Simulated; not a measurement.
# In2Co3S2, PBE: a self-consistent calculation at fixed positions

Program: an electronic-structure code (development build), plane waves with its own PAW datasets. The cell is strained, with displaced atoms. It was generated, and needn't be a real material.

## Input

Lengths are in Å, energies in eV and positions fractional. Keys for the starting density, mixing and convergence are left out.

```yaml
crystal:
  lattice:
    - [-0.108027, -2.958948, 4.41309]
    - [2.685243, -1.640188, -4.5237]
    - [2.852317, 1.660107, 4.401579]
  atoms:
    - { symbol: In, position: [0.999699, 0.001192, 0.996361] }
    - { symbol: Co, position: [0.001655, 0.500346, 0.500234] }
    - { symbol: Co, position: [0.489687, 0.991589, 0.495817] }
    - { symbol: Co, position: [0.999796, 0.989709, 0.501694] }
    - { symbol: S, position: [0.728651, 0.274781, 0.836735] }
    - { symbol: S, position: [0.292541, 0.72078, 0.147441] }
    - { symbol: In, position: [0.492898, 0.491218, 0.501324] }
kpoints:
  mp_grid: { grid: [4, 4, 4], shift: [0.5, 0.5, 0.5] }
magnetization:
  spin_polarized: false
scf:
  occupations: { method: fermi_dirac }
  lower_state_search: "off"
hamiltonian:
  pseudopotentials: { kind: paw }
  xc: pbe
basis:
  ecutwfc: 420
```

## Result

- Free energy: -28380.3645 eV per cell, -4054.3378 eV per atom (its zero depends on the PAW datasets)
- Energy extrapolated to zero smearing: -28380.2688 eV per cell
- Valence electrons: 89
- k-points at the start of the run: 32
- Spin: not polarised

Electrons near each atom are the smooth valence density's integral over a sphere (radii in Å: In 1.40, Co 1.39, S 1.32). The spheres may overlap, only waves up to 11 Å⁻¹ are summed, and the values aren't ionic charges.

| Atom | Electrons |
|---|---|
| In 1 | 11.41 |
| Co 2 | 16.98 |
| Co 3 | 17.12 |
| Co 4 | 16.99 |
| S 5 | 5.50 |
| S 6 | 5.53 |
| In 7 | 11.54 |

Long-wave Fourier components of the smooth valence density, as its integral over the cell times exp(-iG·r), in electrons:

| h k l | d, Å | Re | Im |
|---|---|---|---|
| 0 0 1 | 4.554 | -39.7 | 0.34 |
| 1 -1 1 | 4.444 | 12.9 | 2.07 |
| 0 1 0 | 4.439 | 13.2 | 1.12 |
| 1 0 0 | 4.304 | 13.0 | -1.38 |
| 1 -1 0 | 3.912 | -2.63 | -0.42 |
| 0 1 -1 | 3.857 | -2.42 | -0.92 |
| 1 0 1 | 3.753 | -2.57 | 2.23 |
| 0 1 1 | 2.766 | 5.13 | -1.01 |
| 1 -2 1 | 2.755 | 6.30 | 1.16 |
| 1 -1 2 | 2.749 | 4.81 | -1.42 |
| 1 0 -1 | 2.738 | 4.82 | 0.29 |
| 2 -1 1 | 2.653 | 5.71 | -0.60 |
| 1 1 0 | 2.634 | 5.56 | -0.06 |
| 1 -1 -1 | 2.380 | 8.30 | 0.59 |

This state isn't known to be the ground state.
